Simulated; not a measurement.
# In2Al2C8, r2SCAN: a self-consistent calculation at fixed positions

Program: an electronic-structure code (development build), plane waves with its own PAW datasets. The cell is a known structure type with other elements put in, at an estimated volume. It was generated, and needn't be a real material.

## Input

Lengths are in Å, energies in eV and positions fractional. Keys for the starting density, mixing and convergence are left out.

```yaml
crystal:
  lattice:
    - [0.0, 3.883817, 0.0]
    - [6.240747, -1.941908, 0.0]
    - [2.021107, 0.0, -6.317724]
  atoms:
    - { symbol: In, position: [0.1055, 0.211, 0.7673] }
    - { symbol: In, position: [0.8945, 0.789, 0.2327] }
    - { symbol: Al, position: [0.1996, 0.3992, 0.1824] }
    - { symbol: Al, position: [0.8004, 0.6008, 0.8176] }
    - { symbol: C, position: [0.141, 0.282, 0.474] }
    - { symbol: C, position: [0.859, 0.718, 0.526] }
    - { symbol: C, position: [0.262, 0.524, 0.86] }
    - { symbol: C, position: [0.738, 0.476, 0.14] }
    - { symbol: C, position: [0.058, 0.116, 0.134] }
    - { symbol: C, position: [0.942, 0.884, 0.866] }
    - { symbol: C, position: [0.64, 0.28, 0.8] }
    - { symbol: C, position: [0.36, 0.72, 0.2] }
kpoints:
  mp_grid: { grid: [5, 3, 3], shift: [0.5, 0.0, 0.0] }
magnetization:
  spin_polarized: false
scf:
  occupations: { method: fermi_dirac }
  lower_state_search: "off"
hamiltonian:
  pseudopotentials: { kind: paw }
  xc: r2scan
basis:
  ecutwfc: 500
```

## Result

- Free energy: -14279.4917 eV per cell, -1189.9576 eV per atom (its zero depends on the PAW datasets)
- Energy extrapolated to zero smearing: -14279.3805 eV per cell
- Valence electrons: 64
- k-points at the start of the run: 23
- Spin: not polarised

Electrons near each atom are the smooth valence density's integral over a sphere (radii in Å: In 1.40, Al 1.40, C 1.06). The spheres may overlap, only waves up to 11 Å⁻¹ are summed, and the values aren't ionic charges.

| Atom | Electrons |
|---|---|
| In 1 | 12.75 |
| In 2 | 12.75 |
| Al 3 | 3.75 |
| Al 4 | 3.75 |
| C 5 | 3.60 |
| C 6 | 3.60 |
| C 7 | 3.65 |
| C 8 | 3.65 |
| C 9 | 3.61 |
| C 10 | 3.61 |
| C 11 | 3.63 |
| C 12 | 3.63 |

Long-wave Fourier components of the smooth valence density, as its integral over the cell times exp(-iG·r), in electrons:

| h k l | d, Å | Re | Im |
|---|---|---|---|
| 0 0 1 | 6.318 | 8.54 | 0.00 |
| 0 1 0 | 5.944 | -2.27 | 0.00 |
| 0 1 1 | 5.190 | 18.7 | 0.00 |
| 0 1 -1 | 3.791 | -17.1 | 0.00 |
| 1 0 0 | 3.692 | 19.1 | 0.00 |
| 1 -1 0 | 3.692 | 19.1 | 0.00 |
| 1 0 1 | 3.328 | 7.16 | 0.00 |
| 1 -1 -1 | 3.328 | 7.16 | 0.00 |
| 0 1 2 | 3.226 | 0.44 | 0.00 |
| 0 0 2 | 3.159 | -17.1 | 0.00 |
| 0 2 1 | 3.074 | 9.31 | 0.00 |
| 1 0 -1 | 3.064 | -6.32 | 0.00 |
| 1 -1 1 | 3.064 | -6.32 | 0.00 |
| 0 2 0 | 2.972 | -16.4 | 0.00 |

This state isn't known to be the ground state.
